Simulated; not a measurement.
# S8Pd2As2Na2, PBE: a self-consistent calculation at fixed positions

Program: an electronic-structure code (development build), plane waves with its own PAW datasets. The cell is a known structure type with other elements put in, then strained and with its atoms displaced. It was generated, and needn't be a real material.

## Input

Lengths are in Å, energies in eV and positions fractional. Keys for the starting density, mixing and convergence are left out.

```yaml
crystal:
  lattice:
    - [-0.009365, 7.300078, -0.159538]
    - [7.246951, -0.009365, -0.108399]
    - [3.709509, 3.77887, -6.380129]
  atoms:
    - { symbol: S, position: [0.295074, 0.489572, 0.708943] }
    - { symbol: S, position: [0.518695, 0.996447, 0.693407] }
    - { symbol: S, position: [0.978262, 0.785876, 0.736908] }
    - { symbol: S, position: [0.750884, 0.279038, 0.744265] }
    - { symbol: S, position: [0.212959, 0.703168, 0.259302] }
    - { symbol: S, position: [0.011144, 0.213093, 0.28669] }
    - { symbol: S, position: [0.509668, 0.985565, 0.295755] }
    - { symbol: S, position: [0.696037, 0.502201, 0.290496] }
    - { symbol: Pd, position: [0.996779, 0.503294, 0.001049] }
    - { symbol: Pd, position: [0.492004, 0.978641, 9.6e-05] }
    - { symbol: As, position: [0.246014, 0.760161, 0.516203] }
    - { symbol: As, position: [0.730236, 0.260799, 0.497323] }
    - { symbol: Na, position: [0.246294, 0.222936, 0.514674] }
    - { symbol: Na, position: [0.743705, 0.749915, 0.505763] }
kpoints:
  mp_grid: { grid: [3, 3, 3], shift: [0.0, 0.0, 0.5] }
magnetization:
  spin_polarized: false
scf:
  occupations: { method: fermi_dirac }
  lower_state_search: "off"
hamiltonian:
  pseudopotentials: { kind: paw }
  xc: pbe
basis:
  ecutwfc: 420
```

## Result

- Free energy: -33848.6410 eV per cell, -2417.7601 eV per atom (its zero depends on the PAW datasets)
- Energy extrapolated to zero smearing: -33848.6371 eV per cell
- Valence electrons: 132
- k-points at the start of the run: 14
- Spin: not polarised

Electrons near each atom are the smooth valence density's integral over a sphere (radii in Å: S 1.32, Pd 1.40, As 1.40, Na 1.40). The spheres may overlap, only waves up to 11 Å⁻¹ are summed, and the values aren't ionic charges.

| Atom | Electrons |
|---|---|
| S 1 | 5.52 |
| S 2 | 5.89 |
| S 3 | 5.61 |
| S 4 | 5.54 |
| S 5 | 5.40 |
| S 6 | 5.45 |
| S 7 | 5.71 |
| S 8 | 5.73 |
| Pd 9 | 17.45 |
| Pd 10 | 17.63 |
| As 11 | 15.23 |
| As 12 | 15.60 |
| Na 13 | 8.19 |
| Na 14 | 8.20 |

Long-wave Fourier components of the smooth valence density, as its integral over the cell times exp(-iG·r), in electrons:

| h k l | d, Å | Re | Im |
|---|---|---|---|
| 1 0 1 | 6.420 | 3.80 | -1.35 |
| 0 1 1 | 6.347 | -2.57 | 3.70 |
| 0 0 1 | 6.240 | -18.2 | 2.00 |
| 0 1 0 | 6.186 | 1.01 | 2.76 |
| 1 0 0 | 6.182 | -3.23 | 0.62 |
| 1 -1 0 | 5.149 | -52.0 | -2.77 |
| 1 1 1 | 5.131 | -52.9 | -0.78 |
| 1 1 2 | 4.067 | -17.3 | -4.87 |
| 1 -1 1 | 3.990 | -16.4 | 3.99 |
| 1 -1 -1 | 3.953 | -18.9 | 3.26 |
| 1 1 0 | 3.867 | -16.2 | -2.42 |
| 1 0 2 | 3.683 | -6.87 | 0.10 |
| 0 1 2 | 3.654 | 4.70 | 1.21 |
| 2 0 1 | 3.647 | 54.5 | 3.92 |

This state isn't known to be the ground state.
